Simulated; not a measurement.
# Ni2S2Tl, PBE with spin-orbit coupling: a self-consistent calculation at fixed positions

Program: an electronic-structure code (development build), plane waves with its own PAW datasets. The cell is strained, with displaced atoms. It was generated, and needn't be a real material.

## Input

Lengths are in Å, energies in eV and positions fractional. Keys for the starting density, mixing and convergence are left out.

```yaml
crystal:
  lattice:
    - [0.000586, 3.813979, 0.027216]
    - [3.931606, 0.000586, -0.065619]
    - [2.076586, 1.861457, -6.561733]
  atoms:
    - { symbol: Ni, position: [0.775479, 0.230358, 0.503238], spin: 2, spin_axis: [0.29126, 0.26108, -0.92033] }
    - { symbol: Ni, position: [0.236916, 0.756116, 0.510426], spin: 2, spin_axis: [0.29126, 0.26108, -0.92033] }
    - { symbol: S, position: [0.346206, 0.362106, 0.282026] }
    - { symbol: S, position: [0.634964, 0.651998, 0.724548] }
    - { symbol: Tl, position: [0.004634, 0.999937, 0.007511] }
kpoints:
  mp_grid: { grid: [5, 5, 3], shift: [0.5, 0.0, 0.0] }
magnetization:
  noncollinear: true
  spin_orbit: true
scf:
  occupations: { method: fermi_dirac }
hamiltonian:
  pseudopotentials: { kind: paw_fr }
  xc: pbe
basis:
  ecutwfc: 420
```

## Result

- Free energy: -24965.1234 eV per cell, -4993.0247 eV per atom (its zero depends on the PAW datasets)
- Energy extrapolated to zero smearing: -24965.0272 eV per cell
- Valence electrons: 61
- k-points at the start of the run: 75
- Spin: spinor wavefunctions
- Total spin moment of the cell: about (-0.3, -0.3, -1.9) μB

Electrons near each atom are the smooth valence density's integral over a sphere (radii in Å: Ni 1.38, S 1.32, Tl 1.40). The spheres may overlap, only waves up to 11 Å⁻¹ are summed, and the values aren't ionic charges. The spin moments are the program's own, under a smooth weight round each atom that overlaps its neighbours', so an atom can show some of a neighbour's spin and they needn't add up to the total.

| Atom | Electrons | Spin moment (x, y, z), μB |
|---|---|---|
| Ni 1 | 17.56 | -0.12, -0.13, -0.73 |
| Ni 2 | 17.52 | -0.12, -0.13, -0.75 |
| S 3 | 5.30 | -0.02, -0.03, -0.15 |
| S 4 | 5.32 | -0.02, -0.03, -0.15 |
| Tl 5 | 11.17 | 0.00, 0.00, -0.01 |

Long-wave Fourier components of the smooth valence density, as its integral over the cell times exp(-iG·r), in electrons:

| h k l | d, Å | Re | Im |
|---|---|---|---|
| 0 0 1 | 6.539 | -24.3 | 0.95 |
| 0 1 1 | 3.799 | 0.62 | -0.08 |
| 0 1 0 | 3.729 | 6.50 | 0.29 |
| 1 0 0 | 3.675 | 7.62 | -0.63 |
| 1 0 1 | 3.647 | 0.77 | -0.56 |
| 0 0 2 | 3.270 | 30.0 | -2.90 |
| 0 1 2 | 2.969 | 14.5 | -1.16 |
| 1 0 -1 | 2.891 | 7.03 | 0.45 |
| 0 1 -1 | 2.871 | 9.23 | 0.08 |
| 1 0 2 | 2.850 | 12.5 | -0.98 |
| 1 1 1 | 2.738 | -15.3 | 0.53 |
| 1 -1 0 | 2.736 | -14.7 | 2.35 |
| 1 -1 -1 | 2.555 | 29.3 | -0.93 |
| 1 1 2 | 2.537 | 29.9 | -2.72 |

This state isn't known to be the ground state.
